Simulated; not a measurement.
# Si2Se4, r2SCAN: a self-consistent calculation at fixed positions

Program: an electronic-structure code (development build), plane waves with its own PAW datasets. The cell is strained, with displaced atoms. It was generated, and needn't be a real material.

## Input

Lengths are in Å, energies in eV and positions fractional. Keys for the starting density, mixing and convergence are left out.

```yaml
crystal:
  lattice:
    - [0.08108, -0.172978, 5.909047]
    - [4.863048, -3.178615, 3.110179]
    - [4.778342, 3.172769, -2.976192]
  atoms:
    - { symbol: Si, position: [0.260168, 0.995167, 0.007582] }
    - { symbol: Si, position: [0.739615, 0.999557, 0.001402] }
    - { symbol: Se, position: [0.217089, 0.912918, 0.334248] }
    - { symbol: Se, position: [0.792689, 0.077445, 0.663772] }
    - { symbol: Se, position: [0.294308, 0.323749, 0.91172] }
    - { symbol: Se, position: [0.706446, 0.661851, 0.097377] }
kpoints:
  mp_grid: { grid: [4, 4, 4], shift: [0.0, 0.5, 0.5] }
magnetization:
  spin_polarized: false
scf:
  occupations: { method: fermi_dirac }
  lower_state_search: "off"
hamiltonian:
  pseudopotentials: { kind: paw }
  xc: r2scan
basis:
  ecutwfc: 500
```

## Result

- Free energy: -23193.3753 eV per cell, -3865.5626 eV per atom (its zero depends on the PAW datasets)
- Energy extrapolated to zero smearing: -23193.3753 eV per cell
- Valence electrons: 72
- k-points at the start of the run: 32
- Spin: not polarised

Electrons near each atom are the smooth valence density's integral over a sphere (radii in Å: Si 1.40, Se 1.40). The spheres may overlap, only waves up to 11 Å⁻¹ are summed, and the values aren't ionic charges.

| Atom | Electrons |
|---|---|
| Si 1 | 3.74 |
| Si 2 | 3.65 |
| Se 3 | 15.13 |
| Se 4 | 15.07 |
| Se 5 | 15.23 |
| Se 6 | 15.18 |

Long-wave Fourier components of the smooth valence density, as the integral over the cell of the density times exp(-iG·r), in electrons:

| h k l | d, Å | Re | Im |
|---|---|---|---|
| 0 0 1 | 5.197 | 13.8 | -0.88 |
| 0 1 0 | 5.197 | 15.5 | 0.21 |
| 1 1 0 | 5.095 | -0.82 | -0.85 |
| 1 0 -1 | 4.971 | -1.35 | -1.28 |
| 0 1 1 | 4.819 | 6.22 | -0.01 |
| 1 1 -1 | 4.393 | 1.88 | -0.45 |
| 1 0 0 | 4.146 | -1.23 | -0.17 |
| 1 2 0 | 3.280 | 43.9 | 2.58 |
| 1 0 -2 | 3.214 | -44.5 | -0.30 |
| 1 1 1 | 3.174 | -44.3 | -0.45 |
| 1 -1 -1 | 3.113 | 42.2 | -1.85 |
| 0 1 -1 | 3.085 | -36.4 | -1.80 |
| 2 1 -1 | 2.950 | 41.5 | 0.59 |
| 1 2 1 | 2.855 | -2.01 | 0.24 |

This state isn't known to be the ground state.
